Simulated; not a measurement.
# BrLu, LDA: a self-consistent calculation at fixed positions

Program: an electronic-structure code (development build), plane waves with its own PAW datasets. The cell is a known structure type with other elements put in, at an estimated volume. It was generated, and needn't be a real material.

## Input

Lengths are in Å, energies in eV and positions fractional. Keys for the starting density, mixing and convergence are left out.

```yaml
crystal:
  lattice:
    - [3.823304, 0.0, 0.0]
    - [0.0, 3.823304, 0.0]
    - [0.0, 0.0, 3.823304]
  atoms:
    - { symbol: Br, position: [0.0, 0.0, 0.0] }
    - { symbol: Lu, position: [0.5, 0.5, 0.5] }
kpoints:
  mp_grid: { grid: [5, 5, 5], shift: [0.0, 0.0, 0.0] }
magnetization:
  spin_polarized: false
scf:
  occupations: { method: cold, width: 0.0592 }
  lower_state_search: "off"
hamiltonian:
  pseudopotentials: { kind: paw }
  xc: lda
basis:
  ecutwfc: 420
```

## Result

- Free energy: -17187.6351 eV per cell, -8593.8176 eV per atom (its zero depends on the PAW datasets)
- Energy extrapolated to zero smearing: -17187.6343 eV per cell
- Valence electrons: 32
- k-points at the start of the run: 10
- Spin: not polarised

Electrons near each atom are the smooth valence density's integral over a sphere (radii in Å: Br 1.40, Lu 1.40). The spheres may overlap, only waves up to 11 Å⁻¹ are summed, and the values aren't ionic charges.

| Atom | Electrons |
|---|---|
| Br 1 | 6.04 |
| Lu 2 | 22.73 |

Long-wave Fourier components of the smooth valence density, as its integral over the cell times exp(-iG·r), in electrons:

| h k l | d, Å | Re | Im |
|---|---|---|---|
| 0 0 1 | 3.823 | -15.3 | 0.00 |
| 0 1 0 | 3.823 | -15.3 | 0.00 |
| 1 0 0 | 3.823 | -15.3 | 0.00 |
| 0 1 1 | 2.704 | 18.3 | 0.00 |
| 0 1 -1 | 2.704 | 18.3 | 0.00 |
| 1 0 1 | 2.704 | 18.3 | 0.00 |
| 1 0 -1 | 2.704 | 18.3 | 0.00 |
| 1 1 0 | 2.704 | 18.3 | 0.00 |
| 1 -1 0 | 2.704 | 18.3 | 0.00 |
| 1 1 1 | 2.207 | -12.5 | 0.00 |
| 1 1 -1 | 2.207 | -12.5 | 0.00 |
| 1 -1 1 | 2.207 | -12.5 | 0.00 |
| 1 -1 -1 | 2.207 | -12.5 | 0.00 |
| 0 0 2 | 1.912 | 12.7 | 0.00 |

This state isn't known to be the ground state.
